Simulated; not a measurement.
# SnS, PBE: a self-consistent calculation at fixed positions

Program: an electronic-structure code (development build), plane waves with its own PAW datasets. The cell is a known structure type with other elements put in, then strained and with its atoms displaced. It was generated, and needn't be a real material.

## Input

Lengths are in Å, energies in eV and positions fractional. Keys for the starting density, mixing and convergence are left out.

```yaml
crystal:
  lattice:
    - [3.355516, -0.058018, 0.005441]
    - [-0.058018, 3.420938, -0.043128]
    - [0.005441, -0.043128, 3.246993]
  atoms:
    - { symbol: Sn, position: [0.504482, 0.471021, 0.494638] }
    - { symbol: S, position: [0.010761, 0.003578, 0.97635] }
kpoints:
  mp_grid: { grid: [5, 5, 6], shift: [0.0, 0.5, 0.5] }
magnetization:
  spin_polarized: false
scf:
  occupations: { method: fermi_dirac }
  lower_state_search: "off"
hamiltonian:
  pseudopotentials: { kind: paw }
  xc: pbe
basis:
  ecutwfc: 420
```

## Result

- Free energy: -6926.2635 eV per cell, -3463.1317 eV per atom (its zero depends on the PAW datasets)
- Energy extrapolated to zero smearing: -6926.2511 eV per cell
- Valence electrons: 20
- k-points at the start of the run: 75
- Spin: not polarised

Electrons near each atom are the smooth valence density's integral over a sphere (radii in Å: Sn 1.40, S 1.32). The spheres may overlap, only waves up to 11 Å⁻¹ are summed, and the values aren't ionic charges.

| Atom | Electrons |
|---|---|
| Sn 1 | 12.15 |
| S 2 | 5.35 |

Long-wave Fourier components of the smooth valence density, as its integral over the cell times exp(-iG·r), in electrons:

| h k l | d, Å | Re | Im |
|---|---|---|---|
| 0 1 0 | 3.419 | -5.60 | -1.70 |
| 1 0 0 | 3.354 | -5.72 | 0.04 |
| 0 0 1 | 3.246 | -5.67 | 0.15 |
| 1 -1 0 | 2.436 | 8.16 | -1.45 |
| 0 1 -1 | 2.385 | 7.95 | 0.67 |
| 1 1 0 | 2.354 | 7.84 | 0.82 |
| 1 0 1 | 2.336 | 7.81 | 0.16 |
| 1 0 -1 | 2.329 | 7.74 | -0.71 |
| 0 1 1 | 2.324 | 7.59 | 1.52 |
| 1 -1 1 | 1.968 | -4.35 | 0.96 |
| 1 -1 -1 | 1.930 | -4.23 | 1.08 |
| 1 1 -1 | 1.920 | -4.32 | -0.73 |
| 1 1 1 | 1.892 | -4.20 | -0.87 |
| 0 2 0 | 1.709 | 4.09 | 1.45 |

This state isn't known to be the ground state.
